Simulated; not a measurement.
# Rb2Au2Se2, a composed functional: a self-consistent calculation at fixed positions

Program: an electronic-structure code (development build), plane waves with its own PAW datasets. The cell is a known structure type with other elements put in, then strained and with its atoms displaced. It was generated, and needn't be a real material.

## Input

Lengths are in Å, energies in eV and positions fractional. Keys for the starting density, mixing and convergence are left out.

```yaml
crystal:
  lattice:
    - [3.501428, 4.28316, 0.056673]
    - [3.237429, -4.067285, -0.048439]
    - [-0.008181, -0.085395, -6.768655]
  atoms:
    - { symbol: Rb, position: [0.384043, 0.616897, 0.752829] }
    - { symbol: Rb, position: [0.621338, 0.385476, 0.234557] }
    - { symbol: Au, position: [0.998355, 0.995435, 0.996558] }
    - { symbol: Au, position: [0.991712, 0.999045, 0.509639] }
    - { symbol: Se, position: [0.807512, 0.200306, 0.748549] }
    - { symbol: Se, position: [0.196451, 0.803767, 0.253319] }
kpoints:
  mp_grid: { grid: [4, 4, 3], shift: [0.0, 0.5, 0.0] }
magnetization:
  spin_polarized: false
scf:
  occupations: { method: gaussian, width: 0.0556 }
  lower_state_search: "off"
hamiltonian:
  pseudopotentials: { kind: paw }
  xc: { exchange: { pbe: 0.68, b88: 0.32 }, correlation: lyp }
basis:
  ecutwfc: 420
```

## Result

- Free energy: -43787.7476 eV per cell, -7297.9579 eV per atom (its zero depends on the PAW datasets)
- Energy extrapolated to zero smearing: -43787.7476 eV per cell
- Valence electrons: 88
- k-points at the start of the run: 24
- Spin: not polarised

Electrons near each atom are the smooth valence density's integral over a sphere (radii in Å: Rb 1.40, Au 1.40, Se 1.40). The spheres may overlap, only waves up to 11 Å⁻¹ are summed, and the values aren't ionic charges.

| Atom | Electrons |
|---|---|
| Rb 1 | 7.46 |
| Rb 2 | 7.45 |
| Au 3 | 18.02 |
| Au 4 | 17.97 |
| Se 5 | 15.38 |
| Se 6 | 15.25 |

Long-wave Fourier components of the smooth valence density, as the integral over the cell of the density times exp(-iG·r), in electrons:

| h k l | d, Å | Re | Im |
|---|---|---|---|
| 0 0 1 | 6.767 | 0.43 | 1.43 |
| 1 0 0 | 5.406 | 32.2 | 1.05 |
| 0 1 0 | 5.080 | 30.9 | 0.52 |
| 1 0 -1 | 4.260 | 16.1 | -1.51 |
| 1 0 1 | 4.189 | -17.2 | 1.21 |
| 1 -1 0 | 4.168 | 9.96 | 0.39 |
| 0 1 1 | 4.091 | 16.2 | 0.81 |
| 0 1 -1 | 4.035 | -17.3 | -1.02 |
| 1 -1 -1 | 3.589 | 25.5 | -2.38 |
| 1 -1 1 | 3.510 | -24.4 | 0.02 |
| 0 0 2 | 3.384 | -7.42 | -1.48 |
| 1 1 0 | 3.364 | 58.1 | 0.44 |
| 1 1 -1 | 3.014 | -0.11 | -1.21 |
| 1 1 1 | 3.011 | 0.50 | 0.75 |

This state isn't known to be the ground state.
